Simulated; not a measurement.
# Lu2Fe4O8, PBE +U: a self-consistent calculation at fixed positions

Program: an electronic-structure code (development build), plane waves with its own PAW datasets. The cell matches entry 9007824 of the Crystallography Open Database, at 0.971 times its volume per atom.

## Input

Lengths are in Å, energies in eV and positions fractional. Keys for the starting density, mixing and convergence are left out.

```yaml
crystal:
  lattice:
    - [0.0, 1.96693342, 16.68784241]
    - [-1.70340688, -0.98345681, 16.68784241]
    - [1.70340688, -0.98345681, 16.68784241]
  atoms:
    - { symbol: Lu, position: [0.0, 0.0, 0.0] }
    - { symbol: Lu, position: [0.5, 0.5, 0.5] }
    - { symbol: Fe, position: [0.10759, 0.10759, 0.10759], spin: 4.0 }
    - { symbol: Fe, position: [0.60759, 0.60759, 0.60759], spin: 4.0 }
    - { symbol: Fe, position: [0.39241, 0.39241, 0.39241], spin: -4.0 }
    - { symbol: Fe, position: [0.89241, 0.89241, 0.89241], spin: -4.0 }
    - { symbol: O, position: [0.06405, 0.06405, 0.06405] }
    - { symbol: O, position: [0.56405, 0.56405, 0.56405] }
    - { symbol: O, position: [0.43595, 0.43595, 0.43595] }
    - { symbol: O, position: [0.93595, 0.93595, 0.93595] }
    - { symbol: O, position: [0.1463, 0.1463, 0.1463] }
    - { symbol: O, position: [0.6463, 0.6463, 0.6463] }
    - { symbol: O, position: [0.3537, 0.3537, 0.3537] }
    - { symbol: O, position: [0.8537, 0.8537, 0.8537] }
kpoints:
  mp_grid: { grid: [6, 6, 6], shift: [0.5, 0.5, 0.5] }
magnetization:
  spin_polarized: true
scf:
  occupations: { method: methfessel_paxton, width: 0.1234 }
hamiltonian:
  pseudopotentials: { kind: paw }
  xc: pbe
  hubbard:
    projectors: all-electron-ortho-atomic
    sites: [{ species: Fe, l: d, u_eff: 2.18 }]
basis:
  ecutwfc: 420
```

## Result

- Free energy: -51930.0000 eV per cell, -3709.2857 eV per atom (its zero depends on the PAW datasets)
- Energy extrapolated to zero smearing: -51929.9993 eV per cell
- Valence electrons: 162
- k-points at the start of the run: 108 (the crystal's symmetry wasn't imposed)
- Spin: collinear
- Total spin moment of the cell: about 0.0 μB

Electrons near each atom are the smooth valence density's integral over a sphere (radii in Å: Lu 1.40, Fe 1.40, O 0.95). The spheres may overlap, only waves up to 11 Å⁻¹ are summed, and the values aren't ionic charges. The spin moments are the program's own, from other spheres that don't overlap.

| Atom | Electrons | Spin moment, μB |
|---|---|---|
| Lu 1 | 23.17 | 0.00 |
| Lu 2 | 23.17 | 0.00 |
| Fe 3 | 15.79 | 3.53 |
| Fe 4 | 15.79 | 3.53 |
| Fe 5 | 15.79 | -3.53 |
| Fe 6 | 15.79 | -3.53 |
| O 7 | 5.73 | -0.21 |
| O 8 | 5.73 | -0.21 |
| O 9 | 5.73 | 0.21 |
| O 10 | 5.73 | 0.21 |
| O 11 | 5.79 | 0.08 |
| O 12 | 5.79 | 0.08 |
| O 13 | 5.79 | -0.08 |
| O 14 | 5.79 | -0.08 |

Long-wave Fourier components of the smooth valence density, as its integral over the cell times exp(-iG·r), in electrons:

| h k l | d, Å | Re | Im |
|---|---|---|---|
| 2 2 2 | 8.344 | 9.47 | 0.00 |
| 4 4 4 | 4.172 | 30.0 | 0.00 |
| 0 1 1 | 2.930 | 51.3 | 0.00 |
| 1 0 1 | 2.930 | 51.2 | 0.00 |
| 1 1 0 | 2.930 | 51.2 | 0.00 |
| 2 1 1 | 2.872 | -22.1 | 0.00 |
| 1 1 2 | 2.872 | -22.1 | 0.00 |
| 1 2 1 | 2.872 | -22.1 | 0.00 |
| 6 6 6 | 2.781 | 71.2 | 0.00 |
| 2 3 3 | 2.669 | 50.4 | 0.00 |
| 3 2 3 | 2.669 | 50.5 | 0.00 |
| 3 3 2 | 2.669 | 50.5 | 0.00 |
| 4 3 3 | 2.542 | 41.3 | 0.00 |
| 3 3 4 | 2.542 | 41.4 | 0.00 |

This state isn't known to be the ground state.
